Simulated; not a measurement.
# CuO2Ca2Br2, a composed functional: a self-consistent calculation at fixed positions

Program: an electronic-structure code (development build), plane waves with its own PAW datasets. The cell is strained, with displaced atoms. It was generated, and needn't be a real material.

## Input

Lengths are in Å, energies in eV and positions fractional. Keys for the starting density, mixing and convergence are left out.

```yaml
crystal:
  lattice:
    - [0.018098, 3.966323, -0.002064]
    - [3.975887, 0.018098, 0.026626]
    - [1.937679, 1.996809, -8.656569]
  atoms:
    - { symbol: Cu, position: [0.996003, 0.005991, 0.001347] }
    - { symbol: O, position: [0.500824, 0.002803, 0.996828] }
    - { symbol: O, position: [0.984772, 0.498018, 0.005733] }
    - { symbol: Ca, position: [0.425295, 0.41542, 0.184011] }
    - { symbol: Ca, position: [0.581882, 0.589793, 0.82154] }
    - { symbol: Br, position: [0.178948, 0.164137, 0.658664] }
    - { symbol: Br, position: [0.836565, 0.827042, 0.338453] }
kpoints:
  mp_grid: { grid: [3, 3, 1], shift: [0, 0, 0] }
magnetization:
  spin_polarized: false
scf:
  occupations: { method: fermi_dirac }
hamiltonian:
  pseudopotentials: { kind: paw }
  xc: { preset: r2scan0, exx: 0.375 }
basis:
  ecutwfc: 500
```

## Result

The hybrid ran on the mesh above. Its free energy and density were then corrected to a 5×5×2 mesh, by adding the change that an r2SCAN run showed between the two meshes.

- Free energy: -17000.1623 eV per cell, -2428.5946 eV per atom (its zero depends on the PAW datasets)
- Valence electrons: 65
- k-points at the start of the run: 5
- Spin: not polarised

Electrons near each atom are the smooth valence density's integral over a sphere (radii in Å: Cu 1.40, O 0.95, Ca 1.40, Br 1.40). The spheres may overlap, only waves up to 11 Å⁻¹ are summed, and the values aren't ionic charges.

| Atom | Electrons |
|---|---|
| Cu 1 | 18.94 |
| O 2 | 5.71 |
| O 3 | 5.72 |
| Ca 4 | 8.35 |
| Ca 5 | 8.35 |
| Br 6 | 6.14 |
| Br 7 | 6.15 |

Long-wave Fourier components of the smooth valence density, as its integral over the cell times exp(-iG·r), in electrons:

| h k l | d, Å | Re | Im |
|---|---|---|---|
| 0 0 1 | 8.668 | 30.8 | -0.44 |
| 0 0 2 | 4.334 | 14.1 | -0.21 |
| 0 1 0 | 3.886 | 8.66 | -0.46 |
| 1 0 1 | 3.867 | 9.41 | 0.76 |
| 1 0 0 | 3.865 | 8.15 | 1.00 |
| 0 1 1 | 3.864 | 8.83 | -0.07 |
| 0 1 -1 | 3.296 | 9.54 | -1.00 |
| 1 0 2 | 3.272 | 10.8 | 0.13 |
| 1 0 -1 | 3.268 | 8.89 | 1.66 |
| 0 1 2 | 3.255 | 10.1 | -0.82 |
| 0 0 3 | 2.889 | 17.9 | 0.12 |
| 1 1 1 | 2.821 | 20.9 | -1.26 |
| 1 -1 0 | 2.795 | 20.7 | 0.02 |
| 1 1 0 | 2.689 | 8.16 | -0.69 |

This state isn't known to be the ground state.
